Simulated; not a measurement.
# Na2Nb2Ge2O10, RPBE: a self-consistent calculation at fixed positions

Program: an electronic-structure code (development build), plane waves with its own PAW datasets. The cell is a known structure type with other elements put in, at an estimated volume. It was generated, and needn't be a real material.

## Input

Lengths are in Å, energies in eV and positions fractional. Keys for the starting density, mixing and convergence are left out.

```yaml
crystal:
  lattice:
    - [3.440433, 4.484007, 0.0]
    - [3.440433, -4.484007, 0.0]
    - [3.130533, 0.0, -6.757123]
  atoms:
    - { symbol: Na, position: [0.32594, 0.67406, 0.25] }
    - { symbol: Na, position: [0.67406, 0.32594, 0.75] }
    - { symbol: Nb, position: [0.0, 0.0, 0.0] }
    - { symbol: Nb, position: [0.0, 0.0, 0.5] }
    - { symbol: Ge, position: [0.31758, 0.68242, 0.75] }
    - { symbol: Ge, position: [0.68242, 0.31758, 0.25] }
    - { symbol: O, position: [0.06634, 0.93366, 0.25] }
    - { symbol: O, position: [0.93366, 0.06634, 0.75] }
    - { symbol: O, position: [0.63408, 0.75742, 0.58882] }
    - { symbol: O, position: [0.24258, 0.36592, 0.91118] }
    - { symbol: O, position: [0.36592, 0.24258, 0.41118] }
    - { symbol: O, position: [0.75742, 0.63408, 0.08882] }
    - { symbol: O, position: [0.30306, 0.89238, 0.88763] }
    - { symbol: O, position: [0.10762, 0.69694, 0.61237] }
    - { symbol: O, position: [0.69694, 0.10762, 0.11237] }
    - { symbol: O, position: [0.89238, 0.30306, 0.38763] }
kpoints:
  mp_grid: { grid: [4, 4, 3], shift: [0.0, 0.0, 0.0] }
magnetization:
  spin_polarized: false
scf:
  occupations: { method: fermi_dirac }
  lower_state_search: "off"
hamiltonian:
  pseudopotentials: { kind: paw }
  xc: rpbe
basis:
  ecutwfc: 420
```

## Result

- Free energy: -26400.0962 eV per cell, -1650.0060 eV per atom (its zero depends on the PAW datasets)
- Energy extrapolated to zero smearing: -26400.0962 eV per cell
- Valence electrons: 132
- k-points at the start of the run: 17
- Spin: not polarised

Electrons near each atom are the smooth valence density's integral over a sphere (radii in Å: Na 1.40, Nb 1.40, Ge 1.40, O 0.95). The spheres may overlap, only waves up to 11 Å⁻¹ are summed, and the values aren't ionic charges.

| Atom | Electrons |
|---|---|
| Na 1 | 8.30 |
| Na 2 | 8.30 |
| Nb 3 | 11.94 |
| Nb 4 | 11.94 |
| Ge 5 | 14.94 |
| Ge 6 | 14.94 |
| O 7 | 5.80 |
| O 8 | 5.80 |
| O 9 | 5.80 |
| O 10 | 5.80 |
| O 11 | 5.80 |
| O 12 | 5.80 |
| O 13 | 5.80 |
| O 14 | 5.80 |
| O 15 | 5.80 |
| O 16 | 5.80 |

Long-wave Fourier components of the smooth valence density, as its integral over the cell times exp(-iG·r), in electrons:

| h k l | d, Å | Re | Im |
|---|---|---|---|
| 0 1 0 | 5.124 | 11.0 | 0.00 |
| 1 0 0 | 5.124 | 11.0 | 0.00 |
| 0 1 1 | 4.996 | -13.0 | 0.00 |
| 1 0 1 | 4.996 | 13.0 | 0.00 |
| 1 -1 0 | 4.484 | -1.04 | 0.00 |
| 1 -1 1 | 3.736 | -12.0 | 0.00 |
| 1 -1 -1 | 3.736 | 12.0 | 0.00 |
| 0 1 -1 | 3.537 | 15.9 | 0.00 |
| 1 0 -1 | 3.537 | -15.9 | 0.00 |
| 0 1 2 | 3.413 | 37.0 | 0.00 |
| 1 0 2 | 3.413 | 37.0 | 0.00 |
| 0 0 2 | 3.379 | -17.4 | 0.00 |
| 1 1 0 | 3.122 | 47.6 | 0.00 |
| 1 1 2 | 3.008 | -26.8 | 0.00 |

This state isn't known to be the ground state.
